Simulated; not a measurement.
# Tl6Tb2, PBE: a self-consistent calculation at fixed positions

Program: an electronic-structure code (development build), plane waves with its own PAW datasets. The cell matches entry 1540875 of the Crystallography Open Database, at 1.041 times its volume per atom.

## Input

Lengths are in Å, energies in eV and positions fractional. Keys for the starting density, mixing and convergence are left out.

```yaml
crystal:
  lattice:
    - [4.7448671, 4.7448671, 0.0]
    - [0.0, 4.7448671, 4.7448671]
    - [4.7448671, 0.0, 4.7448671]
  atoms:
    - { symbol: Tl, position: [0.0, 0.5, 0.0] }
    - { symbol: Tl, position: [0.5, 0.0, 0.5] }
    - { symbol: Tl, position: [0.0, 0.0, 0.5] }
    - { symbol: Tl, position: [0.5, 0.5, 0.0] }
    - { symbol: Tl, position: [0.0, 0.5, 0.5] }
    - { symbol: Tl, position: [0.5, 0.0, 0.0] }
    - { symbol: Tb, position: [0.0, 0.0, 0.0], spin: 6.0 }
    - { symbol: Tb, position: [0.5, 0.5, 0.5], spin: -6.0 }
kpoints:
  mp_grid: { grid: [4, 4, 4], shift: [0.0, 0.0, 0.0] }
magnetization:
  spin_polarized: true
scf:
  occupations: { method: fermi_dirac }
hamiltonian:
  pseudopotentials: { kind: paw }
  xc: pbe
basis:
  ecutwfc: 420
```

## Result

- Free energy: -88554.4393 eV per cell, -11069.3049 eV per atom (its zero depends on the PAW datasets)
- Energy extrapolated to zero smearing: -88554.1856 eV per cell
- Valence electrons: 116
- k-points at the start of the run: 8
- Spin: collinear
- Total spin moment of the cell: about 0.0 μB

Electrons near each atom are the smooth valence density's integral over a sphere (radii in Å: Tl 1.40, Tb 1.40). The spheres may overlap, only waves up to 11 Å⁻¹ are summed, and the values aren't ionic charges. The spin moments are the program's own, from other spheres that don't overlap.

| Atom | Electrons | Spin moment, μB |
|---|---|---|
| Tl 1 | 11.33 | 0.00 |
| Tl 2 | 11.33 | 0.00 |
| Tl 3 | 11.33 | 0.00 |
| Tl 4 | 11.33 | 0.00 |
| Tl 5 | 11.33 | 0.00 |
| Tl 6 | 11.33 | 0.00 |
| Tb 7 | 16.73 | 5.77 |
| Tb 8 | 16.73 | -5.77 |

Long-wave Fourier components of the smooth valence density, as its integral over the cell times exp(-iG·r), in electrons:

| h k l | d, Å | Re | Im |
|---|---|---|---|
| 0 1 1 | 4.745 | 10.4 | 0.00 |
| 1 0 1 | 4.745 | 10.4 | 0.00 |
| 1 1 0 | 4.745 | 10.4 | 0.00 |
| 0 1 -1 | 3.355 | 9.36 | 0.00 |
| 1 0 -1 | 3.355 | 9.36 | 0.00 |
| 1 1 2 | 3.355 | 9.36 | 0.00 |
| 1 2 1 | 3.355 | 9.36 | 0.00 |
| 1 -1 0 | 3.355 | 9.36 | 0.00 |
| 2 1 1 | 3.355 | 9.36 | 0.00 |
| 0 0 2 | 2.740 | 58.5 | 0.00 |
| 0 2 0 | 2.740 | 58.5 | 0.00 |
| 2 0 0 | 2.740 | 58.5 | 0.00 |
| 2 2 2 | 2.740 | 58.5 | 0.00 |
| 0 2 2 | 2.372 | 49.2 | 0.00 |

This state isn't known to be the ground state. An open f shell has many self-consistent states, and a run often ends in a higher one.
